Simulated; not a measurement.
# Tm2Ir4, a composed functional: a self-consistent calculation at fixed positions

Program: an electronic-structure code (development build), plane waves with its own PAW datasets. The cell matches entry 1523513 of the Crystallography Open Database, at 1.013 times its volume per atom.

## Input

Lengths are in Å, energies in eV and positions fractional. Keys for the starting density, mixing and convergence are left out.

```yaml
crystal:
  lattice:
    - [0.0, 3.754982, 3.754982]
    - [3.754982, 0.0, 3.754982]
    - [3.754982, 3.754982, 0.0]
  atoms:
    - { symbol: Tm, position: [0.0, 0.0, 0.0], spin: 2.0 }
    - { symbol: Tm, position: [0.25, 0.25, 0.25], spin: -2.0 }
    - { symbol: Ir, position: [0.625, 0.625, 0.625], spin: 1.0 }
    - { symbol: Ir, position: [0.125, 0.625, 0.625], spin: -1.0 }
    - { symbol: Ir, position: [0.625, 0.625, 0.125], spin: 1.0 }
    - { symbol: Ir, position: [0.625, 0.125, 0.625], spin: -1.0 }
kpoints:
  mp_grid: { grid: [3, 3, 3], shift: [0, 0, 0] }
magnetization:
  spin_polarized: true
scf:
  occupations: { method: fermi_dirac }
hamiltonian:
  pseudopotentials: { kind: paw }
  xc:
    exchange: pbe
    correlation: pbe
    exx: [{ coeff: 0.345, omega: 0.515 }, { coeff: 0.085 }]
basis:
  ecutwfc: 420
```

## Result

The hybrid ran on the mesh above. Its free energy and density were then corrected to a 4×4×4 mesh, by adding the change that a PBE run showed between the two meshes.

- Free energy: -73572.1660 eV per cell, -12262.0277 eV per atom (its zero depends on the PAW datasets)
- Valence electrons: 114
- Spin: collinear
- Total spin moment of the cell: about 0.1 μB

Electrons near each atom are the smooth valence density's integral over a sphere (radii in Å: Tm 1.40, Ir 1.40). The spheres may overlap, only waves up to 11 Å⁻¹ are summed, and the values aren't ionic charges. The spin moments are the program's own, from other spheres that don't overlap.

| Atom | Electrons | Spin moment, μB |
|---|---|---|
| Tm 1 | 20.75 | 2.02 |
| Tm 2 | 20.75 | -2.02 |
| Ir 3 | 16.29 | 0.00 |
| Ir 4 | 16.29 | 0.00 |
| Ir 5 | 16.29 | 0.00 |
| Ir 6 | 16.29 | 0.00 |

Long-wave Fourier components of the smooth valence density, as its integral over the cell times exp(-iG·r), in electrons:

| h k l | d, Å | Re | Im |
|---|---|---|---|
| 0 1 0 | 4.336 | 0.07 | -0.07 |
| 1 0 0 | 4.336 | 0.07 | -0.07 |
| 0 0 1 | 4.336 | 0.07 | -0.07 |
| 1 1 1 | 4.336 | 0.07 | 0.07 |
| 1 -1 0 | 2.655 | 28.6 | 0.00 |
| 0 1 -1 | 2.655 | 28.6 | 0.00 |
| 1 0 -1 | 2.655 | 28.6 | 0.00 |
| 1 2 1 | 2.655 | 28.6 | 0.00 |
| 2 1 1 | 2.655 | 28.6 | 0.00 |
| 1 1 2 | 2.655 | 28.6 | 0.00 |
| 1 2 0 | 2.264 | 22.7 | 22.7 |
| 1 -1 1 | 2.264 | 22.7 | -22.7 |
| 1 -1 -1 | 2.264 | 22.7 | 22.7 |
| 2 1 0 | 2.264 | 22.7 | 22.7 |

This state isn't known to be the ground state. An open f shell has many self-consistent states, and a run often ends in a higher one.
